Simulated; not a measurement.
# O2Cu2Cs2, PBE +U: a self-consistent calculation at fixed positions

Program: an electronic-structure code (development build), plane waves with its own PAW datasets. The cell is strained, with displaced atoms. It was generated, and needn't be a real material.

## Input

Lengths are in Å, energies in eV and positions fractional. Keys for the starting density, mixing and convergence are left out.

```yaml
crystal:
  lattice:
    - [5.970231, -0.055596, -0.019257]
    - [3.03336, -5.162848, -0.032805]
    - [0.016603, -0.023027, -5.000267]
  atoms:
    - { symbol: O, position: [0.839505, 0.273637, 0.74627] }
    - { symbol: O, position: [0.186884, 0.717427, 0.240758] }
    - { symbol: Cu, position: [0.96041, 0.016172, 0.020429] }
    - { symbol: Cu, position: [0.023071, 0.983821, 0.519922] }
    - { symbol: Cs, position: [0.33134, 0.364805, 0.729607] }
    - { symbol: Cs, position: [0.675506, 0.640792, 0.235475] }
kpoints:
  mp_grid: { grid: [4, 4, 4], shift: [0.5, 0.5, 0.0] }
magnetization:
  spin_polarized: true
scf:
  occupations: { method: fermi_dirac, width: 0.0137 }
hamiltonian:
  pseudopotentials: { kind: paw }
  xc: pbe
  hubbard:
    projectors: all-electron-ortho-atomic
    sites: [{ species: Cu, l: d, u_eff: 1.31 }]
basis:
  ecutwfc: 420
```

## Result

- Free energy: -25726.7168 eV per cell, -4287.7861 eV per atom (its zero depends on the PAW datasets)
- Energy extrapolated to zero smearing: -25726.7168 eV per cell
- Valence electrons: 68
- k-points at the start of the run: 32
- Spin: collinear, with every site's spin moment under 0.01 μB

Electrons near each atom are the smooth valence density's integral over a sphere (radii in Å: O 0.95, Cu 1.40, Cs 1.40). The spheres may overlap, only waves up to 11 Å⁻¹ are summed, and the values aren't ionic charges.

| Atom | Electrons |
|---|---|
| O 1 | 5.59 |
| O 2 | 5.57 |
| Cu 3 | 18.88 |
| Cu 4 | 18.84 |
| Cs 5 | 6.72 |
| Cs 6 | 6.72 |

Long-wave Fourier components of the smooth valence density, as the integral over the cell of the density times exp(-iG·r), in electrons:

| h k l | d, Å | Re | Im |
|---|---|---|---|
| 1 1 0 | 5.203 | 38.7 | 1.48 |
| 0 1 0 | 5.134 | 24.3 | 0.08 |
| 1 0 0 | 5.119 | 33.2 | 1.44 |
| 0 0 1 | 5.000 | -0.02 | -0.09 |
| 1 1 1 | 3.624 | -1.14 | 2.29 |
| 0 1 1 | 3.598 | 15.8 | -1.92 |
| 1 1 -1 | 3.587 | 1.08 | 2.42 |
| 1 0 1 | 3.579 | -1.07 | 7.04 |
| 1 0 -1 | 3.575 | 0.70 | 5.88 |
| 0 1 -1 | 3.566 | -15.6 | -2.17 |
| 1 2 0 | 2.994 | 28.0 | 1.37 |
| 2 1 0 | 2.985 | 41.4 | 1.42 |
| 1 -1 0 | 2.946 | 24.7 | 2.36 |
| 2 2 0 | 2.602 | 25.3 | 2.77 |

This state isn't known to be the ground state.
